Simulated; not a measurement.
# V4Cl4O4, revPBE: a self-consistent calculation at fixed positions

Program: an electronic-structure code (development build), plane waves with its own PAW datasets. The cell is a slab in vacuum. It was generated, and needn't be a real material.

## Input

Lengths are in Å, energies in eV and positions fractional. Keys for the starting density, mixing and convergence are left out.

```yaml
crystal:
  lattice:
    - [3.202648, 0.0, 0.0]
    - [-0.02582, -3.743124, 0.0]
    - [0.0, 0.0, 29.49959588]
  atoms:
    - { symbol: V, position: [0.543917, 0.990448, 0.40077584] }
    - { symbol: V, position: [0.688447, 0.990968, 0.65843028] }
    - { symbol: V, position: [0.027278, 0.498128, 0.34169332] }
    - { symbol: V, position: [0.185608, 0.47743, 0.59424227] }
    - { symbol: Cl, position: [0.082765, 0.978008, 0.45612175] }
    - { symbol: Cl, position: [0.249577, 0.989379, 0.71186046] }
    - { symbol: Cl, position: [0.518708, 0.505617, 0.28813954] }
    - { symbol: Cl, position: [0.643486, 0.495373, 0.5458363] }
    - { symbol: O, position: [0.070449, 0.005726, 0.36106045] }
    - { symbol: O, position: [0.152796, 0.965733, 0.61474461] }
    - { symbol: O, position: [0.566544, 0.498486, 0.37869894] }
    - { symbol: O, position: [0.65758, 0.454758, 0.63950166] }
kpoints:
  mp_grid: { grid: [6, 5, 1], shift: [0.5, 0.5, 0.0] }
magnetization:
  spin_polarized: false
scf:
  occupations: { method: fermi_dirac }
  lower_state_search: "off"
hamiltonian:
  pseudopotentials: { kind: paw }
  xc: revpbe
efield:
  axis: 3
  dipole_correction: true
basis:
  ecutwfc: 420
```

## Result

- Free energy: -18273.3537 eV per cell, -1522.7795 eV per atom (its zero depends on the PAW datasets)
- Energy extrapolated to zero smearing: -18273.0611 eV per cell
- Valence electrons: 104
- k-points at the start of the run: 15
- Spin: not polarised

Electrons near each atom are the smooth valence density's integral over a sphere (radii in Å: V 1.40, Cl 1.28, O 0.95). The spheres may overlap, only waves up to 11 Å⁻¹ are summed, and the values aren't ionic charges.

| Atom | Electrons |
|---|---|
| V 1 | 12.98 |
| V 2 | 13.07 |
| V 3 | 13.24 |
| V 4 | 13.11 |
| Cl 5 | 6.35 |
| Cl 6 | 6.39 |
| Cl 7 | 6.37 |
| Cl 8 | 6.49 |
| O 9 | 5.82 |
| O 10 | 5.78 |
| O 11 | 5.85 |
| O 12 | 5.79 |

Long-wave Fourier components of the smooth valence density, as its integral over the cell times exp(-iG·r), in electrons:

| h k l | d, Å | Re | Im |
|---|---|---|---|
| 0 0 1 | 29.500 | -68.4 | -0.41 |
| 0 0 2 | 14.750 | -3.16 | 0.19 |
| 0 0 3 | 9.833 | 47.6 | 0.81 |
| 0 0 4 | 7.375 | -43.1 | -2.07 |
| 0 0 5 | 5.900 | 16.8 | 2.73 |
| 0 0 6 | 4.917 | 1.68 | -2.12 |
| 0 0 7 | 4.214 | -8.00 | 0.24 |
| 0 1 0 | 3.743 | 0.08 | 0.03 |
| 0 1 1 | 3.713 | 0.78 | 10.5 |
| 0 1 -1 | 3.713 | -0.86 | -10.3 |
| 0 0 8 | 3.687 | 8.69 | 2.11 |
| 0 1 2 | 3.628 | -1.71 | 0.76 |
| 0 1 -2 | 3.628 | 1.49 | -0.85 |
| 0 1 3 | 3.498 | 2.34 | -25.0 |

This state isn't known to be the ground state.
